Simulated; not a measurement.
# Rb3F3, r2SCAN: a self-consistent calculation at fixed positions

Program: an electronic-structure code (development build), plane waves with its own PAW datasets. The cell is a slab in vacuum. It was generated, and needn't be a real material.

## Input

Lengths are in Å, energies in eV and positions fractional. Keys for the starting density, mixing and convergence are left out.

```yaml
crystal:
  lattice:
    - [3.842627, 0.0, 0.0]
    - [1.91746, 3.459608, 0.0]
    - [0.0, 0.0, 24.77893647]
  atoms:
    - { symbol: Rb, position: [0.269834, 0.239471, 0.39961913] }
    - { symbol: Rb, position: [0.576165, 0.5734, 0.5286248] }
    - { symbol: Rb, position: [0.87014, 0.920865, 0.65696671] }
    - { symbol: F, position: [0.594715, 0.619746, 0.34303329] }
    - { symbol: F, position: [0.903755, 0.921048, 0.46340302] }
    - { symbol: F, position: [0.256988, 0.272944, 0.60181302] }
kpoints:
  mp_grid: { grid: [5, 5, 1], shift: [0.5, 0.5, 0.0] }
magnetization:
  spin_polarized: false
scf:
  occupations: { method: methfessel_paxton, width: 0.0383 }
  lower_state_search: "off"
hamiltonian:
  pseudopotentials: { kind: paw }
  xc: r2scan
efield:
  axis: 3
  dipole_correction: true
basis:
  ecutwfc: 500
```

## Result

- Free energy: -12268.3442 eV per cell, -2044.7240 eV per atom (its zero depends on the PAW datasets)
- Energy extrapolated to zero smearing: -12268.3438 eV per cell
- Valence electrons: 48
- k-points at the start of the run: 13
- Spin: not polarised

Electrons near each atom are the smooth valence density's integral over a sphere (radii in Å: Rb 1.40, F 0.96). The spheres may overlap, only waves up to 11 Å⁻¹ are summed, and the values aren't ionic charges.

| Atom | Electrons |
|---|---|
| Rb 1 | 7.51 |
| Rb 2 | 7.48 |
| Rb 3 | 7.50 |
| F 4 | 6.59 |
| F 5 | 6.71 |
| F 6 | 6.73 |

Long-wave Fourier components of the smooth valence density, as its integral over the cell times exp(-iG·r), in electrons:

| h k l | d, Å | Re | Im |
|---|---|---|---|
| 0 0 1 | 24.779 | -37.0 | 0.38 |
| 0 0 2 | 12.389 | 12.7 | 0.24 |
| 0 0 3 | 8.260 | 7.22 | -1.15 |
| 0 0 4 | 6.195 | -11.6 | 1.36 |
| 0 0 5 | 4.956 | 3.58 | -1.23 |
| 0 0 6 | 4.130 | 5.56 | 1.70 |
| 0 0 7 | 3.540 | -7.31 | -2.83 |
| 0 1 0 | 3.460 | 0.33 | 0.56 |
| 0 1 1 | 3.426 | 1.98 | 4.75 |
| 0 1 -1 | 3.426 | -2.73 | -4.19 |
| 1 0 0 | 3.361 | -1.77 | 1.63 |
| 1 1 0 | 3.358 | -2.60 | 1.74 |
| 0 1 2 | 3.332 | -2.61 | -3.90 |
| 0 1 -2 | 3.332 | 3.75 | 1.75 |

This state isn't known to be the ground state.
